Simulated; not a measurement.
# O6Cr2, PBEsol: a self-consistent calculation at fixed positions

Program: an electronic-structure code (development build), plane waves with its own PAW datasets. The cell is strained, with displaced atoms. It was generated, and needn't be a real material.

## Input

Lengths are in Å, energies in eV and positions fractional. Keys for the starting density, mixing and convergence are left out.

```yaml
crystal:
  lattice:
    - [2.3636803, 4.21480886, 0.00073311]
    - [2.36219471, -4.21397744, 0.00317221]
    - [-0.00468329, 0.00163699, -5.62577344]
  atoms:
    - { symbol: O, position: [0.13126346, 0.45258295, 0.73460514] }
    - { symbol: O, position: [0.46742137, 0.14340375, 0.24483055] }
    - { symbol: Cr, position: [0.88661991, 0.10014543, 0.75330132] }
    - { symbol: Cr, position: [0.07702324, 0.86393516, 0.25482729] }
    - { symbol: O, position: [0.86801357, 0.8474899, 0.99516937] }
    - { symbol: O, position: [0.87873294, 0.87005633, 0.49150795] }
    - { symbol: O, position: [0.70293599, 0.22319533, 0.73610096] }
    - { symbol: O, position: [0.18713426, 0.65034276, 0.24265817] }
kpoints:
  mp_grid: { grid: [5, 5, 3], shift: [0.0, 0.0, 0.5] }
magnetization:
  spin_polarized: false
scf:
  occupations: { method: fermi_dirac }
  lower_state_search: "off"
hamiltonian:
  pseudopotentials: { kind: paw }
  xc: pbesol
total_charge: 1
basis:
  ecutwfc: 420
```

## Result

- Free energy: -10055.8344 eV per cell, -1256.9793 eV per atom (its zero depends on the PAW datasets)
- Energy extrapolated to zero smearing: -10055.7274 eV per cell
- Valence electrons: 63
- k-points at the start of the run: 38
- Spin: not polarised

Electrons near each atom are the smooth valence density's integral over a sphere (radii in Å: O 0.95, Cr 1.40). The spheres may overlap, only waves up to 11 Å⁻¹ are summed, and the values aren't ionic charges.

| Atom | Electrons |
|---|---|
| O 1 | 5.80 |
| O 2 | 5.49 |
| Cr 3 | 18.16 |
| Cr 4 | 17.61 |
| O 5 | 5.66 |
| O 6 | 5.73 |
| O 7 | 6.41 |
| O 8 | 6.03 |

Long-wave Fourier components of the smooth valence density, as its integral over the cell times exp(-iG·r), in electrons:

| h k l | d, Å | Re | Im |
|---|---|---|---|
| 0 0 1 | 5.626 | -0.67 | -0.24 |
| 1 -1 0 | 4.214 | 0.85 | -0.42 |
| 1 0 0 | 4.123 | 23.7 | 4.73 |
| 0 1 0 | 4.122 | 18.4 | 3.43 |
| 1 -1 1 | 3.374 | -25.5 | -0.40 |
| 1 -1 -1 | 3.372 | 26.0 | -0.23 |
| 0 1 -1 | 3.328 | -19.3 | 3.14 |
| 1 0 -1 | 3.327 | 16.4 | -3.06 |
| 1 0 1 | 3.324 | -17.6 | 3.48 |
| 0 1 1 | 3.322 | 18.9 | -1.78 |
| 0 0 2 | 2.813 | -25.5 | -0.56 |
| 2 -1 0 | 2.415 | 3.05 | 11.4 |
| 1 -2 0 | 2.415 | 0.95 | -13.4 |
| 1 1 0 | 2.363 | 13.4 | 19.5 |

This state isn't known to be the ground state.
